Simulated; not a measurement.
# S4O10, PBE: a self-consistent calculation at fixed positions

Program: an electronic-structure code (development build), plane waves with its own PAW datasets. The cell is a known structure type with other elements put in, then strained and with its atoms displaced. It was generated, and needn't be a real material.

## Input

Lengths are in Å, energies in eV and positions fractional. Keys for the starting density, mixing and convergence are left out.

```yaml
crystal:
  lattice:
    - [-0.017879, 4.033366, 2.72356]
    - [0.055074, -3.943082, 2.584405]
    - [8.175539, -0.118473, -2.596355]
  atoms:
    - { symbol: S, position: [0.333065, 0.99765, 0.34756] }
    - { symbol: S, position: [0.664897, 0.01999, 0.644404] }
    - { symbol: S, position: [0.742404, 0.90757, 0.151074] }
    - { symbol: S, position: [0.778988, 0.596205, 0.860164] }
    - { symbol: O, position: [0.503494, 0.345722, 0.390036] }
    - { symbol: O, position: [0.966421, 0.146132, 0.606337] }
    - { symbol: O, position: [0.866549, 0.190876, 0.116427] }
    - { symbol: O, position: [0.094872, 0.769966, 0.893075] }
    - { symbol: O, position: [0.462168, 0.814516, 0.228242] }
    - { symbol: O, position: [0.594637, 0.234685, 0.772288] }
    - { symbol: O, position: [0.992236, 0.842001, 0.284987] }
    - { symbol: O, position: [0.572301, 0.693633, 0.72838] }
    - { symbol: O, position: [0.343125, 0.841758, 0.496465] }
    - { symbol: O, position: [0.600888, 0.612201, 0.002533] }
kpoints:
  mp_grid: { grid: [4, 4, 3], shift: [0.0, 0.0, 0.5] }
magnetization:
  spin_polarized: false
scf:
  occupations: { method: gaussian, width: 0.0348 }
  lower_state_search: "off"
hamiltonian:
  pseudopotentials: { kind: paw }
  xc: pbe
basis:
  ecutwfc: 420
```

## Result

- Free energy: -9257.3841 eV per cell, -661.2417 eV per atom (its zero depends on the PAW datasets)
- Energy extrapolated to zero smearing: -9257.3830 eV per cell
- Valence electrons: 84
- k-points at the start of the run: 26
- Spin: not polarised

Electrons near each atom are the smooth valence density's integral over a sphere (radii in Å: S 1.32, O 0.95). The spheres may overlap, only waves up to 11 Å⁻¹ are summed, and the values aren't ionic charges.

| Atom | Electrons |
|---|---|
| S 1 | 9.28 |
| S 2 | 8.34 |
| S 3 | 9.50 |
| S 4 | 9.15 |
| O 5 | 5.84 |
| O 6 | 5.83 |
| O 7 | 6.08 |
| O 8 | 5.98 |
| O 9 | 6.03 |
| O 10 | 6.06 |
| O 11 | 6.09 |
| O 12 | 5.90 |
| O 13 | 5.99 |
| O 14 | 6.00 |

Long-wave Fourier components of the smooth valence density, as its integral over the cell times exp(-iG·r), in electrons:

| h k l | d, Å | Re | Im |
|---|---|---|---|
| 0 0 1 | 8.193 | -0.52 | -0.84 |
| 1 0 0 | 4.331 | -11.4 | 12.3 |
| 1 0 -1 | 4.327 | 12.5 | 12.5 |
| 0 1 0 | 4.225 | 12.1 | 11.9 |
| 0 1 -1 | 4.180 | -12.5 | 14.7 |
| 0 0 2 | 4.096 | -8.98 | 0.81 |
| 1 -1 0 | 3.986 | 0.05 | -0.05 |
| 1 -1 -1 | 3.611 | 3.45 | 0.22 |
| 1 -1 1 | 3.558 | 5.13 | -0.27 |
| 1 0 1 | 3.471 | -1.29 | 8.46 |
| 1 0 -2 | 3.465 | -7.57 | -1.42 |
| 0 1 1 | 3.438 | -5.33 | -0.47 |
| 0 1 -2 | 3.366 | 1.90 | 7.42 |
| 1 -1 -2 | 2.883 | -26.2 | -0.21 |

This state isn't known to be the ground state.
